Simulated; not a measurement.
# W2Rh6, a composed functional: a self-consistent calculation at fixed positions

Program: an electronic-structure code (development build), plane waves with its own PAW datasets. The cell matches entry 1523678 of the Crystallography Open Database, at 1.001 times its volume per atom.

## Input

Lengths are in Å, energies in eV and positions fractional. Keys for the starting density, mixing and convergence are left out.

```yaml
crystal:
  lattice:
    - [5.45555412, 0.0, 0.0]
    - [-2.72777706, 4.72465193, 0.0]
    - [0.0, 0.0, 4.35203749]
  atoms:
    - { symbol: W, position: [0.3333, 0.6667, 0.25] }
    - { symbol: W, position: [0.6666, 0.3333, 0.75] }
    - { symbol: Rh, position: [0.833, 0.666, 0.25] }
    - { symbol: Rh, position: [0.167, 0.833, 0.75] }
    - { symbol: Rh, position: [0.334, 0.167, 0.25] }
    - { symbol: Rh, position: [0.167, 0.334, 0.75] }
    - { symbol: Rh, position: [0.833, 0.167, 0.25] }
    - { symbol: Rh, position: [0.666, 0.833, 0.75] }
kpoints:
  mp_grid: { grid: [4, 4, 4], shift: [0.0, 0.0, 0.0] }
magnetization:
  spin_polarized: false
scf:
  occupations: { method: fermi_dirac }
  lower_state_search: "off"
hamiltonian:
  pseudopotentials: { kind: paw }
  xc: { exchange: r2scan, correlation: pbe }
basis:
  ecutwfc: 500
```

## Result

- Free energy: -59281.1742 eV per cell, -7410.1468 eV per atom (its zero depends on the PAW datasets)
- Energy extrapolated to zero smearing: -59281.0874 eV per cell
- Valence electrons: 130
- k-points at the start of the run: 21
- Spin: not polarised

Electrons near each atom are the smooth valence density's integral over a sphere (radii in Å: W 1.40, Rh 1.40). The spheres may overlap, only waves up to 11 Å⁻¹ are summed, and the values aren't ionic charges.

| Atom | Electrons |
|---|---|
| W 1 | 12.48 |
| W 2 | 12.48 |
| Rh 3 | 16.60 |
| Rh 4 | 16.60 |
| Rh 5 | 16.60 |
| Rh 6 | 16.60 |
| Rh 7 | 16.60 |
| Rh 8 | 16.60 |

Long-wave Fourier components of the smooth valence density, as its integral over the cell times exp(-iG·r), in electrons:

| h k l | d, Å | Re | Im |
|---|---|---|---|
| 0 1 0 | 4.725 | 3.21 | 0.00 |
| 1 0 0 | 4.725 | 3.21 | 0.00 |
| 1 -1 0 | 4.725 | 3.21 | 0.00 |
| 0 1 1 | 3.201 | -6.13 | 0.00 |
| 0 1 -1 | 3.201 | 6.13 | 0.00 |
| 1 0 1 | 3.201 | 6.14 | 0.00 |
| 1 0 -1 | 3.201 | -6.14 | 0.00 |
| 1 -1 1 | 3.201 | -6.14 | 0.00 |
| 1 -1 -1 | 3.201 | 6.14 | 0.00 |
| 1 1 0 | 2.728 | -6.68 | 0.00 |
| 1 -2 0 | 2.728 | -6.68 | 0.00 |
| 2 -1 0 | 2.728 | -6.68 | 0.01 |
| 0 2 0 | 2.362 | -30.4 | 0.00 |
| 2 0 0 | 2.362 | -30.3 | 0.00 |

This state isn't known to be the ground state.
